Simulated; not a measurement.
# CuO2W, a composed functional: a self-consistent calculation at fixed positions

Program: an electronic-structure code (development build), plane waves with its own PAW datasets. The cell is a known structure type with other elements put in, at an estimated volume. It was generated, and needn't be a real material.

## Input

Lengths are in Å, energies in eV and positions fractional. Keys for the starting density, mixing and convergence are left out.

```yaml
crystal:
  lattice:
    - [3.0668623, 0.0, 0.0]
    - [-1.53343065, 2.65598057, 0.0]
    - [0.0, -1.77065004, 5.87916591]
  atoms:
    - { symbol: Cu, position: [0.0, 0.0, 0.0] }
    - { symbol: O, position: [0.10792, 0.21584, 0.32376] }
    - { symbol: O, position: [0.89208, 0.78416, 0.67624] }
    - { symbol: W, position: [0.5, 0.0, 0.5] }
kpoints:
  mp_grid: { grid: [7, 7, 3], shift: [0.0, 0.0, 0.5] }
magnetization:
  spin_polarized: false
scf:
  occupations: { method: fermi_dirac, width: 0.0494 }
  lower_state_search: "off"
hamiltonian:
  pseudopotentials: { kind: paw }
  xc: { exchange: { b88: 0.42, rpw86: 0.58 }, correlation: lyp }
basis:
  ecutwfc: 420
```

## Result

- Free energy: -18218.1274 eV per cell, -4554.5319 eV per atom (its zero depends on the PAW datasets)
- Energy extrapolated to zero smearing: -18218.1176 eV per cell
- Valence electrons: 45
- k-points at the start of the run: 44
- Spin: not polarised

Electrons near each atom are the smooth valence density's integral over a sphere (radii in Å: Cu 1.40, O 0.95, W 1.40). The spheres may overlap, only waves up to 11 Å⁻¹ are summed, and the values aren't ionic charges.

| Atom | Electrons |
|---|---|
| Cu 1 | 18.74 |
| O 2 | 5.87 |
| O 3 | 5.87 |
| W 4 | 12.92 |

Long-wave Fourier components of the smooth valence density, as its integral over the cell times exp(-iG·r), in electrons:

| h k l | d, Å | Re | Im |
|---|---|---|---|
| 0 0 1 | 5.879 | 1.11 | 0.00 |
| 0 0 2 | 2.940 | 16.3 | 0.00 |
| 0 1 -1 | 2.626 | 13.7 | 0.00 |
| 1 -1 0 | 2.626 | 13.7 | 0.00 |
| 1 0 0 | 2.626 | 13.7 | 0.00 |
| 0 1 0 | 2.543 | 21.1 | 0.00 |
| 1 0 -1 | 2.543 | 21.1 | 0.00 |
| 1 -1 1 | 2.543 | 21.1 | 0.00 |
| 0 1 -2 | 2.275 | 11.1 | 0.00 |
| 1 -1 -1 | 2.275 | 11.1 | 0.00 |
| 1 0 1 | 2.275 | 11.1 | 0.00 |
| 0 1 1 | 2.122 | 1.12 | 0.00 |
| 1 0 -2 | 2.122 | 1.12 | 0.00 |
| 1 -1 2 | 2.122 | 1.12 | 0.00 |

This state isn't known to be the ground state.
